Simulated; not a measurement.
# Rh4Y2, r2SCAN: a self-consistent calculation at fixed positions

Program: an electronic-structure code (development build), plane waves with its own PAW datasets. The cell is a known structure type with other elements put in, at an estimated volume. It was generated, and needn't be a real material.

## Input

Lengths are in Å, energies in eV and positions fractional. Keys for the starting density, mixing and convergence are left out.

```yaml
crystal:
  lattice:
    - [0.0, 3.72883, 3.72883]
    - [3.72883, 0.0, 3.72883]
    - [3.72883, 3.72883, 0.0]
  atoms:
    - { symbol: Rh, position: [0.625, 0.625, 0.625] }
    - { symbol: Rh, position: [0.125, 0.625, 0.625] }
    - { symbol: Rh, position: [0.625, 0.625, 0.125] }
    - { symbol: Rh, position: [0.625, 0.125, 0.625] }
    - { symbol: "Y", position: [0.0, 0.0, 0.0] }
    - { symbol: "Y", position: [0.25, 0.25, 0.25] }
kpoints:
  mp_grid: { grid: [4, 4, 4], shift: [0.0, 0.0, 0.0] }
magnetization:
  spin_polarized: false
scf:
  occupations: { method: gaussian, width: 0.0471 }
  lower_state_search: "off"
hamiltonian:
  pseudopotentials: { kind: paw }
  xc: r2scan
basis:
  ecutwfc: 500
```

## Result

- Free energy: -33385.0737 eV per cell, -5564.1789 eV per atom (its zero depends on the PAW datasets)
- Energy extrapolated to zero smearing: -33385.0696 eV per cell
- Valence electrons: 90
- k-points at the start of the run: 8
- Spin: not polarised

Electrons near each atom are the smooth valence density's integral over a sphere (radii in Å: Rh 1.40, Y 1.40). The spheres may overlap, only waves up to 11 Å⁻¹ are summed, and the values aren't ionic charges.

| Atom | Electrons |
|---|---|
| Rh 1 | 16.48 |
| Rh 2 | 16.48 |
| Rh 3 | 16.48 |
| Rh 4 | 16.48 |
| Y 5 | 8.96 |
| Y 6 | 8.96 |

Long-wave Fourier components of the smooth valence density, as its integral over the cell times exp(-iG·r), in electrons:

| h k l | d, Å | Re | Im |
|---|---|---|---|
| 0 0 1 | 4.306 | -11.7 | 11.7 |
| 0 1 0 | 4.306 | -11.7 | 11.7 |
| 1 0 0 | 4.306 | -11.7 | 11.7 |
| 1 1 1 | 4.306 | -11.7 | -11.7 |
| 0 1 -1 | 2.637 | 8.76 | 0.00 |
| 1 0 -1 | 2.637 | 8.76 | 0.00 |
| 1 1 2 | 2.637 | 8.76 | 0.00 |
| 1 2 1 | 2.637 | 8.76 | 0.00 |
| 1 -1 0 | 2.637 | 8.76 | 0.00 |
| 2 1 1 | 2.637 | 8.76 | 0.00 |
| 1 1 -1 | 2.249 | 14.7 | -14.7 |
| 1 2 0 | 2.249 | 14.7 | 14.7 |
| 1 2 2 | 2.249 | 14.7 | -14.7 |
| 2 1 0 | 2.249 | 14.7 | 14.7 |

This state isn't known to be the ground state.
